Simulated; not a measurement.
# Th2Ir4, a composed functional: a self-consistent calculation at fixed positions

Program: an electronic-structure code (development build), plane waves with its own PAW datasets. The cell is a known structure type with other elements put in, at an estimated volume. It was generated, and needn't be a real material.

## Input

Lengths are in Å, energies in eV and positions fractional. Keys for the starting density, mixing and convergence are left out.

```yaml
crystal:
  lattice:
    - [0.0, 3.971728, 3.971728]
    - [3.971728, 0.0, 3.971728]
    - [3.971728, 3.971728, 0.0]
  atoms:
    - { symbol: Th, position: [0.0, 0.0, 0.0] }
    - { symbol: Th, position: [0.25, 0.25, 0.25] }
    - { symbol: Ir, position: [0.625, 0.625, 0.625] }
    - { symbol: Ir, position: [0.125, 0.625, 0.625] }
    - { symbol: Ir, position: [0.625, 0.625, 0.125] }
    - { symbol: Ir, position: [0.625, 0.125, 0.625] }
kpoints:
  mp_grid: { grid: [2, 2, 2], shift: [0, 0, 0] }
magnetization:
  spin_polarized: false
scf:
  occupations: { method: fermi_dirac }
hamiltonian:
  pseudopotentials: { kind: paw }
  xc: { preset: r2scan0, exx: 0.359 }
basis:
  ecutwfc: 500
```

## Result

The hybrid ran on the mesh above. Its free energy and density were then corrected to a 4×4×4 mesh, by adding the change that an r2SCAN run showed between the two meshes.

- Free energy: -74256.6126 eV per cell, -12376.1021 eV per atom (its zero depends on the PAW datasets)
- Valence electrons: 92
- k-points at the start of the run: 3
- Spin: not polarised

Electrons near each atom are the smooth valence density's integral over a sphere (radii in Å: Th 1.40, Ir 1.40). The spheres may overlap, only waves up to 11 Å⁻¹ are summed, and the values aren't ionic charges.

| Atom | Electrons |
|---|---|
| Th 1 | 8.41 |
| Th 2 | 8.41 |
| Ir 3 | 15.96 |
| Ir 4 | 15.96 |
| Ir 5 | 15.96 |
| Ir 6 | 15.96 |

Long-wave Fourier components of the smooth valence density, as its integral over the cell times exp(-iG·r), in electrons:

| h k l | d, Å | Re | Im |
|---|---|---|---|
| 0 0 1 | 4.586 | -12.0 | 12.0 |
| 0 1 0 | 4.586 | -12.0 | 12.0 |
| 1 0 0 | 4.586 | -12.0 | 12.0 |
| 1 1 1 | 4.586 | -12.0 | -12.0 |
| 0 1 -1 | 2.808 | 6.20 | 0.00 |
| 1 0 -1 | 2.808 | 6.20 | 0.00 |
| 1 1 2 | 2.808 | 6.20 | 0.00 |
| 1 2 1 | 2.808 | 6.20 | 0.00 |
| 1 -1 0 | 2.808 | 6.20 | 0.00 |
| 2 1 1 | 2.808 | 6.20 | 0.00 |
| 0 1 2 | 2.395 | 12.9 | 12.9 |
| 0 2 1 | 2.395 | 12.9 | 12.9 |
| 1 0 2 | 2.395 | 12.9 | 12.9 |
| 1 1 -1 | 2.395 | 12.9 | -12.9 |

This state isn't known to be the ground state.
